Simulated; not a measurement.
# Cl4Re2Ag2Se2, PBE: a self-consistent calculation at fixed positions

Program: an electronic-structure code (development build), plane waves with its own PAW datasets. The cell is a known structure type with other elements put in, at an estimated volume. It was generated, and needn't be a real material.

## Input

Lengths are in Å, energies in eV and positions fractional. Keys for the starting density, mixing and convergence are left out.

```yaml
crystal:
  lattice:
    - [3.780383, 0.0, 0.0]
    - [1.890192, -6.526897, 0.0]
    - [0.0, 0.0, -8.400429]
  atoms:
    - { symbol: Cl, position: [0.34378, 0.31244, 0.43785] }
    - { symbol: Cl, position: [0.65622, 0.68756, 0.93785] }
    - { symbol: Cl, position: [0.65622, 0.68756, 0.56215] }
    - { symbol: Cl, position: [0.34378, 0.31244, 0.06215] }
    - { symbol: Re, position: [0.29152, 0.41696, 0.75] }
    - { symbol: Re, position: [0.70848, 0.58304, 0.25] }
    - { symbol: Ag, position: [0.0, 0.0, 0.5] }
    - { symbol: Ag, position: [0.0, 0.0, 0.0] }
    - { symbol: Se, position: [0.91903, 0.16194, 0.75] }
    - { symbol: Se, position: [0.08097, 0.83806, 0.25] }
kpoints:
  mp_grid: { grid: [5, 3, 2], shift: [0.0, 0.0, 0.0] }
magnetization:
  spin_polarized: false
scf:
  occupations: { method: gaussian, width: 0.1186 }
  lower_state_search: "off"
hamiltonian:
  pseudopotentials: { kind: paw }
  xc: pbe
basis:
  ecutwfc: 420
```

## Result

- Free energy: -52169.4880 eV per cell, -5216.9488 eV per atom (its zero depends on the PAW datasets)
- Energy extrapolated to zero smearing: -52169.4402 eV per cell
- Valence electrons: 128
- k-points at the start of the run: 16
- Spin: not polarised

Electrons near each atom are the smooth valence density's integral over a sphere (radii in Å: Cl 1.28, Re 1.40, Ag 1.40, Se 1.40). The spheres may overlap, only waves up to 11 Å⁻¹ are summed, and the values aren't ionic charges.

| Atom | Electrons |
|---|---|
| Cl 1 | 6.15 |
| Cl 2 | 6.15 |
| Cl 3 | 6.15 |
| Cl 4 | 6.15 |
| Re 5 | 13.25 |
| Re 6 | 13.25 |
| Ag 7 | 18.21 |
| Ag 8 | 18.21 |
| Se 9 | 15.40 |
| Se 10 | 15.40 |

Long-wave Fourier components of the smooth valence density, as its integral over the cell times exp(-iG·r), in electrons:

| h k l | d, Å | Re | Im |
|---|---|---|---|
| 0 1 0 | 6.527 | 18.1 | 0.00 |
| 0 1 1 | 5.154 | 27.7 | 0.00 |
| 0 1 -1 | 5.154 | -27.7 | 0.00 |
| 0 0 2 | 4.200 | -2.95 | 0.00 |
| 1 1 0 | 3.631 | 34.8 | 0.00 |
| 1 0 0 | 3.631 | 34.8 | 0.00 |
| 0 1 2 | 3.532 | 27.3 | 0.00 |
| 0 1 -2 | 3.532 | 27.3 | 0.00 |
| 1 1 1 | 3.333 | -1.15 | 0.00 |
| 1 1 -1 | 3.333 | 1.15 | 0.00 |
| 1 0 1 | 3.333 | 1.15 | 0.00 |
| 1 0 -1 | 3.333 | -1.15 | 0.00 |
| 0 2 0 | 3.263 | 14.1 | 0.00 |
| 0 2 1 | 3.042 | 8.91 | 0.00 |

This state isn't known to be the ground state.
